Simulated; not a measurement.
# F6NaIr2Sc, r2SCAN: a self-consistent calculation at fixed positions

Program: an electronic-structure code (development build), plane waves with its own PAW datasets. The cell is a known structure type with other elements put in, at an estimated volume. It was generated, and needn't be a real material.

## Input

Lengths are in Å, energies in eV and positions fractional. Keys for the starting density, mixing and convergence are left out.

```yaml
crystal:
  lattice:
    - [0.0, 4.05457849, 4.05457849]
    - [4.05457849, 0.0, 4.05457849]
    - [4.05457849, 4.05457849, 0.0]
  atoms:
    - { symbol: F, position: [0.767, 0.233, 0.233] }
    - { symbol: F, position: [0.233, 0.767, 0.233] }
    - { symbol: F, position: [0.233, 0.767, 0.767] }
    - { symbol: F, position: [0.767, 0.233, 0.767] }
    - { symbol: F, position: [0.233, 0.233, 0.767] }
    - { symbol: F, position: [0.767, 0.767, 0.233] }
    - { symbol: Na, position: [0.5, 0.5, 0.5] }
    - { symbol: Ir, position: [0.25, 0.25, 0.25] }
    - { symbol: Ir, position: [0.75, 0.75, 0.75] }
    - { symbol: Sc, position: [0.0, 0.0, 0.0] }
kpoints:
  mp_grid: { grid: [4, 4, 4], shift: [0.0, 0.0, 0.0] }
magnetization:
  spin_polarized: false
scf:
  occupations: { method: fermi_dirac }
  lower_state_search: "off"
hamiltonian:
  pseudopotentials: { kind: paw }
  xc: r2scan
basis:
  ecutwfc: 500
```

## Result

- Free energy: -32380.8426 eV per cell, -3238.0843 eV per atom (its zero depends on the PAW datasets)
- Energy extrapolated to zero smearing: -32380.4891 eV per cell
- Valence electrons: 96
- k-points at the start of the run: 8
- Spin: not polarised

Electrons near each atom are the smooth valence density's integral over a sphere (radii in Å: F 0.96, Na 1.40, Ir 1.40, Sc 1.40). The spheres may overlap, only waves up to 11 Å⁻¹ are summed, and the values aren't ionic charges.

| Atom | Electrons |
|---|---|
| F 1 | 6.76 |
| F 2 | 6.76 |
| F 3 | 6.76 |
| F 4 | 6.76 |
| F 5 | 6.76 |
| F 6 | 6.76 |
| Na 7 | 8.72 |
| Ir 8 | 15.25 |
| Ir 9 | 15.25 |
| Sc 10 | 11.33 |

Long-wave Fourier components of the smooth valence density, as its integral over the cell times exp(-iG·r), in electrons:

| h k l | d, Å | Re | Im |
|---|---|---|---|
| 0 0 1 | 4.682 | 4.66 | 0.00 |
| 0 1 0 | 4.682 | 4.66 | 0.00 |
| 1 0 0 | 4.682 | 4.66 | 0.00 |
| 1 1 1 | 4.682 | 4.66 | 0.00 |
| 0 1 1 | 4.055 | 2.95 | 0.00 |
| 1 0 1 | 4.055 | 2.95 | 0.00 |
| 1 1 0 | 4.055 | 2.95 | 0.00 |
| 0 1 -1 | 2.867 | 21.5 | 0.00 |
| 1 0 -1 | 2.867 | 21.5 | 0.00 |
| 1 1 2 | 2.867 | 21.5 | 0.00 |
| 1 2 1 | 2.867 | 21.5 | 0.00 |
| 1 -1 0 | 2.867 | 21.5 | 0.00 |
| 2 1 1 | 2.867 | 21.5 | 0.00 |
| 0 1 2 | 2.445 | -1.83 | 0.00 |

This state isn't known to be the ground state.
